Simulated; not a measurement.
# Ge, r2SCAN: a self-consistent calculation at fixed positions

Program: an electronic-structure code (development build), plane waves with its own PAW datasets. The system is an isolated atom, molecule or cluster in a periodic box.

## Input

Lengths are in Å, energies in eV and positions fractional. Keys for the starting density, mixing and convergence are left out.

```yaml
crystal:
  lattice:
    - [10.450073, 0.0, 0.0]
    - [0.0, 10.479538, 0.0]
    - [0.0, 0.0, 10.288548]
  atoms:
    - { symbol: Ge, position: [0.5, 0.5, 0.5], spin: 2.0 }
kpoints:
  mp_grid: { grid: [1, 1, 1], shift: [0.0, 0.0, 0.0] }
magnetization:
  spin_polarized: true
scf:
  occupations: { method: gaussian, width: 0.1347 }
hamiltonian:
  pseudopotentials: { kind: paw }
  xc: r2scan
basis:
  ecutwfc: 500
```

## Result

- Free energy: -4299.0264 eV per cell, -4299.0264 eV per atom (its zero depends on the PAW datasets)
- Energy extrapolated to zero smearing: -4299.0262 eV per cell
- Valence electrons: 14
- k-points at the start of the run: 1 (the crystal's symmetry wasn't imposed)
- Spin: collinear
- Total spin moment of the cell: about 2.0 μB

Electrons near each atom are the smooth valence density's integral over a sphere (radii in Å: Ge 1.40). The spheres may overlap, only waves up to 11 Å⁻¹ are summed, and the values aren't ionic charges. The spin moments are the program's own, from other spheres that don't overlap.

| Atom | Electrons | Spin moment, μB |
|---|---|---|
| Ge 1 | 12.34 | 2.00 |

Long-wave Fourier components of the smooth valence density, as its integral over the cell times exp(-iG·r), in electrons:

| h k l | d, Å | Re | Im |
|---|---|---|---|
| 0 1 0 | 10.479 | -13.4 | 0.00 |
| 1 0 0 | 10.450 | -13.4 | 0.00 |
| 0 0 1 | 10.289 | -13.4 | 0.00 |
| 1 1 0 | 7.400 | 12.8 | 0.00 |
| 1 -1 0 | 7.400 | 13.0 | 0.00 |
| 0 1 1 | 7.342 | 12.8 | 0.00 |
| 0 1 -1 | 7.342 | 13.0 | 0.00 |
| 1 0 1 | 7.332 | 13.0 | 0.00 |
| 1 0 -1 | 7.332 | 12.8 | 0.00 |
| 1 1 1 | 6.007 | -12.3 | 0.00 |
| 1 1 -1 | 6.007 | -12.3 | 0.00 |
| 1 -1 1 | 6.007 | -12.7 | 0.00 |
| 1 -1 -1 | 6.007 | -12.3 | 0.00 |
| 0 2 0 | 5.240 | 12.0 | 0.00 |

This state isn't known to be the ground state.
